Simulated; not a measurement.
# CoC2N2S2, r2SCAN +U: a self-consistent calculation at fixed positions

Program: an electronic-structure code (development build), plane waves with its own PAW datasets. The cell is a known structure type with other elements put in, at an estimated volume. It was generated, and needn't be a real material.

## Input

Lengths are in Å, energies in eV and positions fractional. Keys for the starting density, mixing and convergence are left out.

```yaml
crystal:
  lattice:
    - [0.0, 3.69448072, 0.0]
    - [5.24750473, -1.84723987, 0.0]
    - [1.58002749, 0.0, -5.88112469]
  atoms:
    - { symbol: Co, position: [0.0, 0.0, 0.0] }
    - { symbol: C, position: [0.75861, 0.51722, 0.778] }
    - { symbol: C, position: [0.24139, 0.48278, 0.222] }
    - { symbol: "N", position: [0.85963, 0.71926, 0.82342] }
    - { symbol: "N", position: [0.14037, 0.28074, 0.17658] }
    - { symbol: S, position: [0.6103, 0.2206, 0.7332] }
    - { symbol: S, position: [0.3897, 0.7794, 0.2668] }
kpoints:
  mp_grid: { grid: [5, 4, 3], shift: [0.5, 0.5, 0.5] }
magnetization:
  spin_polarized: true
scf:
  occupations: { method: fermi_dirac }
hamiltonian:
  pseudopotentials: { kind: paw }
  xc: r2scan
  hubbard:
    projectors: all-electron-ortho-atomic
    sites: [{ species: Co, l: d, u_eff: 6.76 }]
basis:
  ecutwfc: 500
```

## Result

- Free energy: -8213.8883 eV per cell, -1173.4126 eV per atom (its zero depends on the PAW datasets)
- Energy extrapolated to zero smearing: -8213.8883 eV per cell
- Valence electrons: 47
- k-points at the start of the run: 30
- Spin: collinear
- Total spin moment of the cell: about 3.0 μB

Electrons near each atom are the smooth valence density's integral over a sphere (radii in Å: Co 1.39, C 1.06, N 1.02, S 1.32). The spheres may overlap, only waves up to 11 Å⁻¹ are summed, and the values aren't ionic charges. The spin moments are the program's own, from other spheres that don't overlap.

| Atom | Electrons | Spin moment, μB |
|---|---|---|
| Co 1 | 16.25 | 2.61 |
| C 2 | 4.85 | 0.00 |
| C 3 | 4.85 | 0.00 |
| N 4 | 5.39 | 0.02 |
| N 5 | 5.39 | 0.02 |
| S 6 | 5.72 | 0.02 |
| S 7 | 5.72 | 0.02 |

Eigenvalues of the Hubbard occupation matrices (spin up; spin down):

- Co 1 3d: 0.99 0.99 1.00 1.00 1.00; 0.02 0.09 0.12 0.99 0.99

Long-wave Fourier components of the smooth valence density, as its integral over the cell times exp(-iG·r), in electrons:

| h k l | d, Å | Re | Im |
|---|---|---|---|
| 0 0 1 | 5.881 | 19.5 | 0.00 |
| 0 1 0 | 5.068 | 8.52 | 0.00 |
| 0 1 1 | 4.453 | 12.4 | 0.00 |
| 1 0 0 | 3.471 | 13.4 | 0.00 |
| 1 -1 0 | 3.471 | 13.4 | 0.00 |
| 0 1 -1 | 3.425 | 12.4 | 0.00 |
| 1 -1 -1 | 3.113 | 2.24 | 0.00 |
| 1 0 1 | 3.113 | 2.24 | 0.00 |
| 0 0 2 | 2.941 | -0.51 | 0.00 |
| 0 1 2 | 2.890 | 9.80 | 0.00 |
| 1 0 -1 | 2.879 | 26.1 | 0.00 |
| 1 -1 1 | 2.879 | 26.1 | 0.00 |
| 0 2 1 | 2.583 | 14.4 | 0.00 |
| 0 2 0 | 2.534 | 5.69 | 0.00 |

This state isn't known to be the ground state.
